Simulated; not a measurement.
# Cu4Zr6Ga6, r2SCAN: a self-consistent calculation at fixed positions

Program: an electronic-structure code (development build), plane waves with its own PAW datasets. The cell is a known structure type with other elements put in, then strained and with its atoms displaced. It was generated, and needn't be a real material.

## Input

Lengths are in Å, energies in eV and positions fractional. Keys for the starting density, mixing and convergence are left out.

```yaml
crystal:
  lattice:
    - [7.762568, -0.090921, -0.097747]
    - [-3.960024, 6.605399, 0.047439]
    - [-0.067983, -0.001152, 5.723754]
  atoms:
    - { symbol: Cu, position: [0.345859, 0.681641, 0.957901] }
    - { symbol: Cu, position: [0.646783, 0.326014, 0.510642] }
    - { symbol: Cu, position: [0.676943, 0.339315, 0.016565] }
    - { symbol: Cu, position: [0.321742, 0.658423, 0.492294] }
    - { symbol: Zr, position: [0.224424, 0.977178, 0.230417] }
    - { symbol: Zr, position: [0.232502, 0.239643, 0.748136] }
    - { symbol: Zr, position: [0.002987, 0.255494, 0.239713] }
    - { symbol: Zr, position: [0.765493, 0.005561, 0.740229] }
    - { symbol: Zr, position: [0.751018, 0.766817, 0.240966] }
    - { symbol: Zr, position: [0.021785, 0.765386, 0.755711] }
    - { symbol: Ga, position: [0.618568, 0.025569, 0.23381] }
    - { symbol: Ga, position: [0.626943, 0.612534, 0.75942] }
    - { symbol: Ga, position: [0.989424, 0.602649, 0.234006] }
    - { symbol: Ga, position: [0.40282, 0.002354, 0.758464] }
    - { symbol: Ga, position: [0.380834, 0.395258, 0.24946] }
    - { symbol: Ga, position: [0.009011, 0.412592, 0.749394] }
kpoints:
  mp_grid: { grid: [3, 3, 3], shift: [0.5, 0.0, 0.0] }
magnetization:
  spin_polarized: false
scf:
  occupations: { method: methfessel_paxton, width: 0.0195 }
  lower_state_search: "off"
hamiltonian:
  pseudopotentials: { kind: paw }
  xc: r2scan
basis:
  ecutwfc: 500
```

## Result

- Free energy: -74439.9164 eV per cell, -4652.4948 eV per atom (its zero depends on the PAW datasets)
- Energy extrapolated to zero smearing: -74439.9165 eV per cell
- Valence electrons: 226
- k-points at the start of the run: 14
- Spin: not polarised

Electrons near each atom are the smooth valence density's integral over a sphere (radii in Å: Cu 1.40, Zr 1.40, Ga 1.40). The spheres may overlap, only waves up to 11 Å⁻¹ are summed, and the values aren't ionic charges.

| Atom | Electrons |
|---|---|
| Cu 1 | 18.46 |
| Cu 2 | 18.36 |
| Cu 3 | 18.44 |
| Cu 4 | 18.39 |
| Zr 5 | 10.01 |
| Zr 6 | 9.95 |
| Zr 7 | 10.08 |
| Zr 8 | 10.01 |
| Zr 9 | 9.95 |
| Zr 10 | 10.10 |
| Ga 11 | 12.28 |
| Ga 12 | 12.22 |
| Ga 13 | 12.35 |
| Ga 14 | 12.31 |
| Ga 15 | 12.21 |
| Ga 16 | 12.29 |

Long-wave Fourier components of the smooth valence density, as its integral over the cell times exp(-iG·r), in electrons:

| h k l | d, Å | Re | Im |
|---|---|---|---|
| 1 -1 0 | 6.749 | -29.6 | -0.68 |
| 1 0 0 | 6.610 | -24.3 | -0.20 |
| 0 1 0 | 6.559 | -26.8 | 0.58 |
| 0 0 1 | 5.722 | 5.00 | 3.25 |
| 1 -1 -1 | 4.410 | -0.36 | 0.39 |
| 1 0 -1 | 4.373 | -3.30 | 5.48 |
| 1 -1 1 | 4.320 | -4.22 | -3.04 |
| 0 1 -1 | 4.314 | 7.46 | 2.95 |
| 0 1 1 | 4.310 | -3.32 | 2.59 |
| 1 0 1 | 4.282 | 5.43 | 1.02 |
| 2 -1 0 | 3.880 | 24.9 | 1.47 |
| 1 -2 0 | 3.849 | 21.5 | -0.32 |
| 1 1 0 | 3.771 | 23.0 | 2.91 |
| 2 -2 0 | 3.374 | -13.8 | 2.17 |

This state isn't known to be the ground state.
